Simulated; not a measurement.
# Bi2Ir2Ba, r2SCAN: a self-consistent calculation at fixed positions

Program: an electronic-structure code (development build), plane waves with its own PAW datasets. The cell is a known structure type with other elements put in, at an estimated volume. It was generated, and needn't be a real material.

## Input

Lengths are in Å, energies in eV and positions fractional. Keys for the starting density, mixing and convergence are left out.

```yaml
crystal:
  lattice:
    - [2.425865, 4.201718, 0.0]
    - [-2.425865, 4.201718, 0.0]
    - [0.0, 0.0, 8.206012]
  atoms:
    - { symbol: Bi, position: [0.3333, 0.3334, 0.2641] }
    - { symbol: Bi, position: [0.6667, 0.6666, 0.7359] }
    - { symbol: Ir, position: [0.3333, 0.3334, 0.6274] }
    - { symbol: Ir, position: [0.6667, 0.6666, 0.3726] }
    - { symbol: Ba, position: [0.0, 0.0, 0.0] }
kpoints:
  mp_grid: { grid: [4, 4, 3], shift: [0.0, 0.0, 0.0] }
magnetization:
  spin_polarized: false
scf:
  occupations: { method: methfessel_paxton, width: 0.0111 }
  lower_state_search: "off"
hamiltonian:
  pseudopotentials: { kind: paw }
  xc: r2scan
basis:
  ecutwfc: 500
```

## Result

- Free energy: -54682.3014 eV per cell, -10936.4603 eV per atom (its zero depends on the PAW datasets)
- Energy extrapolated to zero smearing: -54682.3014 eV per cell
- Valence electrons: 74
- k-points at the start of the run: 17
- Spin: not polarised

Electrons near each atom are the smooth valence density's integral over a sphere (radii in Å: Bi 1.40, Ir 1.40, Ba 1.40). The spheres may overlap, only waves up to 11 Å⁻¹ are summed, and the values aren't ionic charges.

| Atom | Electrons |
|---|---|
| Bi 1 | 12.83 |
| Bi 2 | 12.83 |
| Ir 3 | 15.58 |
| Ir 4 | 15.58 |
| Ba 5 | 7.34 |

Long-wave Fourier components of the smooth valence density, as its integral over the cell times exp(-iG·r), in electrons:

| h k l | d, Å | Re | Im |
|---|---|---|---|
| 0 0 1 | 8.206 | -16.1 | 0.00 |
| 0 1 0 | 4.202 | -17.9 | 0.00 |
| 1 0 0 | 4.202 | -17.9 | 0.00 |
| 1 1 0 | 4.202 | -17.9 | 0.00 |
| 0 0 2 | 4.103 | -16.0 | 0.00 |
| 0 1 1 | 3.740 | 12.0 | 0.00 |
| 0 1 -1 | 3.740 | 15.5 | 0.00 |
| 1 0 1 | 3.740 | 12.0 | 0.00 |
| 1 0 -1 | 3.740 | 15.5 | 0.00 |
| 1 1 1 | 3.740 | 15.5 | 0.00 |
| 1 1 -1 | 3.740 | 12.0 | 0.00 |
| 0 1 2 | 2.936 | -3.29 | 0.00 |
| 0 1 -2 | 2.936 | 25.7 | 0.00 |
| 1 0 2 | 2.936 | -3.30 | 0.00 |

This state isn't known to be the ground state.
